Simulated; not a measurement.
# Ag2LiAlTe6, ωPBEh: a self-consistent calculation at fixed positions

Program: an electronic-structure code (development build), plane waves with its own PAW datasets. The cell is a known structure type with other elements put in, at an estimated volume. It was generated, and needn't be a real material.

## Input

Lengths are in Å, energies in eV and positions fractional. Keys for the starting density, mixing and convergence are left out.

```yaml
crystal:
  lattice:
    - [0.0, 4.618891, 4.618891]
    - [4.618891, 0.0, 4.618891]
    - [4.618891, 4.618891, 0.0]
  atoms:
    - { symbol: Ag, position: [0.25, 0.25, 0.25] }
    - { symbol: Ag, position: [0.75, 0.75, 0.75] }
    - { symbol: Li, position: [0.5, 0.5, 0.5] }
    - { symbol: Al, position: [0.0, 0.0, 0.0] }
    - { symbol: Te, position: [0.7689, 0.2311, 0.2311] }
    - { symbol: Te, position: [0.2311, 0.7689, 0.2311] }
    - { symbol: Te, position: [0.2311, 0.7689, 0.7689] }
    - { symbol: Te, position: [0.7689, 0.2311, 0.7689] }
    - { symbol: Te, position: [0.2311, 0.2311, 0.7689] }
    - { symbol: Te, position: [0.7689, 0.7689, 0.2311] }
kpoints:
  mp_grid: { grid: [2, 2, 2], shift: [0, 0, 0] }
magnetization:
  spin_polarized: false
scf:
  occupations: { method: fermi_dirac, width: 0.0204 }
hamiltonian:
  pseudopotentials: { kind: paw }
  xc: wpbeh
basis:
  ecutwfc: 420
```

## Result

The hybrid ran on the mesh above. Its free energy and density were then corrected to a 4×4×4 mesh, by adding the change that a PBE run showed between the two meshes.

- Free energy: -57794.5881 eV per cell, -5779.4588 eV per atom (its zero depends on the PAW datasets)
- Valence electrons: 140
- k-points at the start of the run: 3
- Spin: not polarised

Electrons near each atom are the smooth valence density's integral over a sphere (radii in Å: Ag 1.40, Li 1.40, Al 1.40, Te 1.40). The spheres may overlap, only waves up to 11 Å⁻¹ are summed, and the values aren't ionic charges.

| Atom | Electrons |
|---|---|
| Ag 1 | 17.93 |
| Ag 2 | 17.93 |
| Li 3 | 3.68 |
| Al 4 | 5.50 |
| Te 5 | 14.42 |
| Te 6 | 14.42 |
| Te 7 | 14.42 |
| Te 8 | 14.42 |
| Te 9 | 14.42 |
| Te 10 | 14.42 |

Long-wave Fourier components of the smooth valence density, as its integral over the cell times exp(-iG·r), in electrons:

| h k l | d, Å | Re | Im |
|---|---|---|---|
| 0 0 1 | 5.333 | 8.78 | 0.00 |
| 0 1 0 | 5.333 | 8.78 | 0.00 |
| 1 0 0 | 5.333 | 8.78 | 0.00 |
| 1 1 1 | 5.333 | 8.78 | 0.00 |
| 0 1 1 | 4.619 | -2.01 | 0.00 |
| 1 0 1 | 4.619 | -2.01 | 0.00 |
| 1 1 0 | 4.619 | -2.01 | 0.00 |
| 0 1 -1 | 3.266 | 10.7 | 0.00 |
| 1 0 -1 | 3.266 | 10.7 | 0.00 |
| 1 1 2 | 3.266 | 10.7 | 0.00 |
| 1 2 1 | 3.266 | 10.7 | 0.00 |
| 1 -1 0 | 3.266 | 10.7 | 0.00 |
| 2 1 1 | 3.266 | 10.7 | 0.00 |
| 0 1 2 | 2.785 | -3.22 | 0.00 |

This state isn't known to be the ground state.
